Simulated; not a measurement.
# As2Fe2Se6, BLYP: a self-consistent calculation at fixed positions

Program: an electronic-structure code (development build), plane waves with its own PAW datasets. The cell is a known structure type with other elements put in, at an estimated volume. It was generated, and needn't be a real material.

## Input

Lengths are in Å, energies in eV and positions fractional. Keys for the starting density, mixing and convergence are left out.

```yaml
crystal:
  lattice:
    - [6.246564, 0.0, 0.0]
    - [3.123282, -5.410741, 0.0]
    - [2.10801, 0.0, -6.809902]
  atoms:
    - { symbol: As, position: [0.0571, 0.0, 0.8292] }
    - { symbol: As, position: [0.9429, 0.0, 0.1708] }
    - { symbol: Fe, position: [0.3328, 0.3344, 0.0] }
    - { symbol: Fe, position: [0.6672, 0.6656, 0.0] }
    - { symbol: Se, position: [0.7508, 0.0, 0.7526] }
    - { symbol: Se, position: [0.2492, 0.0, 0.2474] }
    - { symbol: Se, position: [0.414, 0.6682, 0.7521] }
    - { symbol: Se, position: [0.9178, 0.6682, 0.2479] }
    - { symbol: Se, position: [0.586, 0.3318, 0.2479] }
    - { symbol: Se, position: [0.0822, 0.3318, 0.7521] }
kpoints:
  mp_grid: { grid: [4, 4, 3], shift: [0.0, 0.0, 0.0] }
magnetization:
  spin_polarized: false
scf:
  occupations: { method: gaussian, width: 0.0281 }
  lower_state_search: "off"
hamiltonian:
  pseudopotentials: { kind: paw }
  xc: blyp
basis:
  ecutwfc: 420
```

## Result

- Free energy: -51586.5915 eV per cell, -5158.6592 eV per atom (its zero depends on the PAW datasets)
- Energy extrapolated to zero smearing: -51586.5915 eV per cell
- Valence electrons: 158
- k-points at the start of the run: 17
- Spin: not polarised

Electrons near each atom are the smooth valence density's integral over a sphere (radii in Å: As 1.40, Fe 1.40, Se 1.40). The spheres may overlap, only waves up to 11 Å⁻¹ are summed, and the values aren't ionic charges.

| Atom | Electrons |
|---|---|
| As 1 | 15.03 |
| As 2 | 15.03 |
| Fe 3 | 15.28 |
| Fe 4 | 15.28 |
| Se 5 | 15.18 |
| Se 6 | 15.18 |
| Se 7 | 15.18 |
| Se 8 | 15.18 |
| Se 9 | 15.18 |
| Se 10 | 15.18 |

Long-wave Fourier components of the smooth valence density, as its integral over the cell times exp(-iG·r), in electrons:

| h k l | d, Å | Re | Im |
|---|---|---|---|
| 0 0 1 | 6.810 | 43.9 | 0.00 |
| 0 1 0 | 5.411 | 11.8 | 0.00 |
| 1 0 0 | 5.225 | 10.3 | 0.00 |
| 1 1 0 | 5.225 | 10.3 | 0.00 |
| 1 0 1 | 4.787 | 5.28 | 0.00 |
| 1 1 1 | 4.787 | 5.28 | 0.00 |
| 0 1 1 | 4.236 | -1.98 | 0.00 |
| 0 1 -1 | 4.236 | -1.98 | 0.00 |
| 1 0 -1 | 3.708 | -9.62 | 0.00 |
| 1 1 -1 | 3.708 | -9.62 | 0.00 |
| 0 0 2 | 3.405 | -57.3 | 0.00 |
| 1 0 2 | 3.266 | -16.9 | 0.00 |
| 1 1 2 | 3.266 | -16.9 | 0.00 |
| 2 1 1 | 3.089 | 42.3 | 0.00 |

This state isn't known to be the ground state.
